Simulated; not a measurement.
# F4K2Cu, PBE with spin-orbit coupling: a self-consistent calculation at fixed positions

Program: an electronic-structure code (development build), plane waves with its own PAW datasets. The cell is strained, with displaced atoms. It was generated, and needn't be a real material.

## Input

Lengths are in Å, energies in eV and positions fractional. Keys for the starting density, mixing and convergence are left out.

```yaml
crystal:
  lattice:
    - [0.000868, 4.063874, 0.000561]
    - [4.059666, 0.000868, -0.003412]
    - [2.035504, 2.031509, -6.239751]
  atoms:
    - { symbol: F, position: [0.98996, 0.50879, 0.005839] }
    - { symbol: F, position: [0.466688, 0.996201, 0.004607] }
    - { symbol: K, position: [0.380442, 0.36491, 0.287637] }
    - { symbol: K, position: [0.650016, 0.637152, 0.71921] }
    - { symbol: Cu, position: [0.009883, 0.008298, 0.001387], spin: 1, spin_axis: [0.29626, 0.29568, -0.90818] }
    - { symbol: F, position: [0.157194, 0.152564, 0.693283] }
    - { symbol: F, position: [0.851753, 0.841449, 0.300708] }
kpoints:
  mp_grid: { grid: [5, 5, 3], shift: [0.5, 0.5, 0.0] }
magnetization:
  noncollinear: true
  spin_orbit: true
scf:
  occupations: { method: cold, width: 0.2273 }
hamiltonian:
  pseudopotentials: { kind: paw_fr }
  xc: pbe
basis:
  ecutwfc: 420
```

## Result

- Free energy: -12939.0945 eV per cell, -1848.4421 eV per atom (its zero depends on the PAW datasets)
- Energy extrapolated to zero smearing: -12939.0916 eV per cell
- Valence electrons: 65
- k-points at the start of the run: 75
- Spin: spinor wavefunctions
- Total spin moment of the cell: about (0.1, 0.1, -1.0) μB

Electrons near each atom are the smooth valence density's integral over a sphere (radii in Å: F 0.96, K 1.40, Cu 1.40). The spheres may overlap, only waves up to 11 Å⁻¹ are summed, and the values aren't ionic charges. The spin moments are the program's own, under a smooth weight round each atom that overlaps its neighbours', so an atom can show some of a neighbour's spin and they needn't add up to the total.

| Atom | Electrons | Spin moment (x, y, z), μB |
|---|---|---|
| F 1 | 6.73 | 0.01, 0.01, -0.10 |
| F 2 | 6.74 | 0.01, 0.01, -0.12 |
| K 3 | 7.88 | 0.00, 0.00, 0.00 |
| K 4 | 7.86 | 0.00, 0.00, 0.00 |
| Cu 5 | 19.22 | 0.05, 0.06, -0.73 |
| F 6 | 6.71 | 0.01, 0.01, -0.09 |
| F 7 | 6.72 | 0.01, 0.01, -0.10 |

Long-wave Fourier components of the smooth valence density, as its integral over the cell times exp(-iG·r), in electrons:

| h k l | d, Å | Re | Im |
|---|---|---|---|
| 0 0 1 | 6.238 | 23.3 | -0.61 |
| 1 0 0 | 3.864 | 14.8 | -1.29 |
| 1 0 1 | 3.864 | 15.8 | -1.26 |
| 0 1 1 | 3.862 | 15.8 | 0.06 |
| 0 1 0 | 3.858 | 14.6 | -0.17 |
| 0 0 2 | 3.119 | 7.49 | -0.91 |
| 0 1 2 | 2.908 | 12.8 | -1.51 |
| 1 0 -1 | 2.907 | 12.4 | -1.64 |
| 1 0 2 | 2.906 | 12.7 | -3.34 |
| 0 1 -1 | 2.903 | 12.3 | -0.11 |
| 1 1 1 | 2.873 | 23.8 | -3.76 |
| 1 -1 0 | 2.872 | 24.0 | -3.14 |
| 1 1 2 | 2.610 | -2.37 | -2.04 |
| 1 -1 -1 | 2.610 | -1.50 | -1.54 |

This state isn't known to be the ground state.
